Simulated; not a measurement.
# Co3B2Ca, HSE06: a self-consistent calculation at fixed positions

Program: an electronic-structure code (development build), plane waves with its own PAW datasets. The cell is a known structure type with other elements put in, then strained and with its atoms displaced. It was generated, and needn't be a real material.

## Input

Lengths are in Å, energies in eV and positions fractional. Keys for the starting density, mixing and convergence are left out.

```yaml
crystal:
  lattice:
    - [5.003234, 0.000607, 0.012583]
    - [-2.501091, 4.220176, -0.082881]
    - [0.007465, -0.052469, 2.94646]
  atoms:
    - { symbol: Co, position: [0.521926, 0.985302, 0.508098], spin: 3.0 }
    - { symbol: Co, position: [0.490987, 0.501531, 0.403333], spin: 3.0 }
    - { symbol: Co, position: [0.024936, 0.504345, 0.445823], spin: 3.0 }
    - { symbol: B, position: [0.307376, 0.663919, 0.991657] }
    - { symbol: B, position: [0.668002, 0.315236, 0.052095] }
    - { symbol: Ca, position: [0.937622, 0.986543, 0.910678] }
kpoints:
  mp_grid: { grid: [4, 4, 6], shift: [0, 0, 0] }
magnetization:
  spin_polarized: true
scf:
  occupations: { method: fermi_dirac, width: 0.093 }
hamiltonian:
  pseudopotentials: { kind: paw }
  xc: hse06
basis:
  ecutwfc: 420
```

## Result

- Free energy: -17500.8406 eV per cell, -2916.8068 eV per atom (its zero depends on the PAW datasets)
- Energy extrapolated to zero smearing: -17500.8272 eV per cell
- Valence electrons: 67
- k-points at the start of the run: 52
- Spin: collinear
- Total spin moment of the cell: about -1.0 μB

Electrons near each atom are the smooth valence density's integral over a sphere (radii in Å: Co 1.39, B 1.15, Ca 1.40). The spheres may overlap, only waves up to 11 Å⁻¹ are summed, and the values aren't ionic charges. The spin moments are the program's own, from other spheres that don't overlap.

| Atom | Electrons | Spin moment, μB |
|---|---|---|
| Co 1 | 17.67 | -1.15 |
| Co 2 | 17.48 | 1.22 |
| Co 3 | 17.71 | -1.11 |
| B 4 | 3.46 | 0.01 |
| B 5 | 3.26 | -0.03 |
| Ca 6 | 8.92 | 0.02 |

Long-wave Fourier components of the smooth valence density, as its integral over the cell times exp(-iG·r), in electrons:

| h k l | d, Å | Re | Im |
|---|---|---|---|
| 1 0 0 | 4.304 | -9.61 | 1.55 |
| 1 -1 0 | 4.303 | -9.72 | 8.38 |
| 0 1 0 | 4.218 | -9.23 | 2.37 |
| 0 0 1 | 2.945 | -27.1 | -8.19 |
| 2 -1 0 | 2.502 | -6.20 | 1.00 |
| 0 1 -1 | 2.457 | 12.1 | -14.5 |
| 1 -1 1 | 2.456 | 14.6 | -4.01 |
| 1 1 0 | 2.452 | -5.12 | 5.49 |
| 1 -2 0 | 2.451 | -4.47 | 2.48 |
| 1 0 -1 | 2.446 | 14.3 | -2.56 |
| 1 0 1 | 2.415 | 10.9 | 6.48 |
| 1 -1 -1 | 2.405 | 14.9 | -2.61 |
| 0 1 1 | 2.375 | 11.0 | 12.0 |
| 2 0 0 | 2.152 | 31.5 | -2.14 |

This state isn't known to be the ground state.
